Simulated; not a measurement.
# Au8Ho2, r2SCAN +U: a self-consistent calculation at fixed positions

Program: an electronic-structure code (development build), plane waves with its own PAW datasets. The cell matches entry 1510539 of the Crystallography Open Database, at 0.971 times its volume per atom.

## Input

Lengths are in Å, energies in eV and positions fractional. Keys for the starting density, mixing and convergence are left out.

```yaml
crystal:
  lattice:
    - [0.0, 0.0, 4.13271469]
    - [6.58759078, 0.0, 0.0]
    - [0.0, 6.58759078, 0.0]
  atoms:
    - { symbol: Au, position: [0.0, 0.2, 0.4] }
    - { symbol: Au, position: [0.5, 0.7, 0.9] }
    - { symbol: Au, position: [0.0, 0.6, 0.2] }
    - { symbol: Au, position: [0.5, 0.1, 0.7] }
    - { symbol: Au, position: [0.0, 0.8, 0.6] }
    - { symbol: Au, position: [0.5, 0.3, 0.1] }
    - { symbol: Au, position: [0.0, 0.4, 0.8] }
    - { symbol: Au, position: [0.5, 0.9, 0.3] }
    - { symbol: Ho, position: [0.0, 0.0, 0.0], spin: 4.0 }
    - { symbol: Ho, position: [0.5, 0.5, 0.5], spin: 4.0 }
kpoints:
  mp_grid: { grid: [4, 3, 3], shift: [0.0, 0.0, 0.0] }
magnetization:
  spin_polarized: true
scf:
  occupations: { method: fermi_dirac }
hamiltonian:
  pseudopotentials: { kind: paw }
  xc: r2scan
  hubbard:
    projectors: all-electron-ortho-atomic
    sites: [{ species: Ho, l: f, u_eff: 7.28 }]
basis:
  ecutwfc: 500
```

## Result

- Free energy: -127977.6063 eV per cell, -12797.7606 eV per atom (its zero depends on the PAW datasets)
- Energy extrapolated to zero smearing: -127977.5690 eV per cell
- Valence electrons: 194
- k-points at the start of the run: 19 (the crystal's symmetry wasn't imposed)
- Spin: collinear
- Total spin moment of the cell: about 8.1 μB

Electrons near each atom are the smooth valence density's integral over a sphere (radii in Å: Au 1.40, Ho 1.40). The spheres may overlap, only waves up to 11 Å⁻¹ are summed, and the values aren't ionic charges. The spin moments are the program's own, from other spheres that don't overlap.

| Atom | Electrons | Spin moment, μB |
|---|---|---|
| Au 1 | 17.97 | -0.01 |
| Au 2 | 17.97 | -0.01 |
| Au 3 | 17.97 | -0.01 |
| Au 4 | 17.97 | -0.01 |
| Au 5 | 17.97 | -0.01 |
| Au 6 | 17.97 | -0.01 |
| Au 7 | 17.97 | -0.01 |
| Au 8 | 17.97 | -0.01 |
| Ho 9 | 18.92 | 4.05 |
| Ho 10 | 18.92 | 4.05 |

Long-wave Fourier components of the smooth valence density, as its integral over the cell times exp(-iG·r), in electrons:

| h k l | d, Å | Re | Im |
|---|---|---|---|
| 0 1 1 | 4.658 | 3.08 | 0.00 |
| 0 1 -1 | 4.658 | 3.08 | 0.00 |
| 1 0 1 | 3.501 | 2.97 | 0.00 |
| 1 0 -1 | 3.501 | 2.97 | 0.00 |
| 1 1 0 | 3.501 | 2.97 | 0.00 |
| 1 -1 0 | 3.501 | 2.97 | 0.00 |
| 0 0 2 | 3.294 | 2.99 | 0.00 |
| 0 2 0 | 3.294 | 2.99 | 0.00 |
| 1 1 2 | 2.399 | 96.1 | 0.00 |
| 1 1 -2 | 2.399 | 3.91 | 0.00 |
| 1 2 1 | 2.399 | 3.91 | 0.00 |
| 1 2 -1 | 2.399 | 96.1 | 0.00 |
| 1 -2 1 | 2.399 | 96.1 | 0.00 |
| 1 -2 -1 | 2.399 | 3.91 | 0.00 |

This state isn't known to be the ground state. An open f shell has many self-consistent states, and a run often ends in a higher one.
